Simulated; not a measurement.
# Ti3LuPb2, a composed functional +U: a self-consistent calculation at fixed positions

Program: an electronic-structure code (development build), plane waves with its own PAW datasets. The cell is a crystal's, with a point defect. It was generated, and needn't be a real material.

## Input

Lengths are in Å, energies in eV and positions fractional. Keys for the starting density, mixing and convergence are left out.

```yaml
crystal:
  lattice:
    - [-0.139571, 6.108847, -0.110466]
    - [2.932106, -0.069786, -0.005295]
    - [1.513347, -1.432746, -7.426715]
  atoms:
    - { symbol: Ti, position: [0.829749, 0.277539, 0.361538] }
    - { symbol: Ti, position: [0.345239, 0.247214, 0.348197] }
    - { symbol: Ti, position: [0.643795, 0.691102, 0.621419] }
    - { symbol: Lu, position: [0.177712, 0.647662, 0.658617] }
    - { symbol: Pb, position: [0.00499, 0.976712, 0.015572] }
    - { symbol: Pb, position: [0.488924, 0.988308, 0.009194] }
kpoints:
  mp_grid: { grid: [3, 6, 3], shift: [0.5, 0.0, 0.5] }
magnetization:
  spin_polarized: false
scf:
  occupations: { method: fermi_dirac }
  lower_state_search: "off"
hamiltonian:
  pseudopotentials: { kind: paw }
  xc: { exchange: { pbe: 0.17, slater: 0.83 }, correlation: lyp }
  hubbard:
    projectors: all-electron-ortho-atomic
    sites: [{ species: Ti, l: d, u_eff: 2.37 }]
basis:
  ecutwfc: 420
```

## Result

- Free energy: -44882.9341 eV per cell, -7480.4890 eV per atom (its zero depends on the PAW datasets)
- Energy extrapolated to zero smearing: -44882.8433 eV per cell
- Valence electrons: 89
- k-points at the start of the run: 28
- Spin: not polarised

Electrons near each atom are the smooth valence density's integral over a sphere (radii in Å: Ti 1.40, Lu 1.40, Pb 1.40). The spheres may overlap, only waves up to 11 Å⁻¹ are summed, and the values aren't ionic charges.

| Atom | Electrons |
|---|---|
| Ti 1 | 10.74 |
| Ti 2 | 10.77 |
| Ti 3 | 10.77 |
| Lu 4 | 23.10 |
| Pb 5 | 12.21 |
| Pb 6 | 12.22 |

Eigenvalues of the Hubbard occupation matrices (for one spin):

- Ti 1 3d: 0.19 0.24 0.25 0.33 0.41
- Ti 2 3d: 0.20 0.25 0.27 0.32 0.39
- Ti 3 3d: 0.25 0.27 0.28 0.29 0.33

Long-wave Fourier components of the smooth valence density, as its integral over the cell times exp(-iG·r), in electrons:

| h k l | d, Å | Re | Im |
|---|---|---|---|
| 0 0 1 | 7.448 | -9.11 | 7.86 |
| 1 0 0 | 6.019 | 2.55 | -12.6 |
| 1 0 -1 | 5.118 | -11.3 | -1.26 |
| 1 0 1 | 4.341 | 9.78 | 7.02 |
| 0 0 2 | 3.724 | 6.70 | -12.5 |
| 1 0 -2 | 3.434 | 6.83 | 10.9 |
| 2 0 0 | 3.010 | -3.79 | -7.13 |
| 2 0 -1 | 2.968 | -0.49 | 11.1 |
| 1 0 2 | 2.954 | -11.7 | 3.38 |
| 0 1 1 | 2.877 | -4.28 | -12.4 |
| 0 1 0 | 2.872 | 0.73 | 7.62 |
| 1 -1 -1 | 2.677 | 10.2 | 5.40 |
| 2 0 1 | 2.641 | 46.6 | -0.84 |
| 1 -1 0 | 2.604 | -10.2 | 2.11 |

This state isn't known to be the ground state.
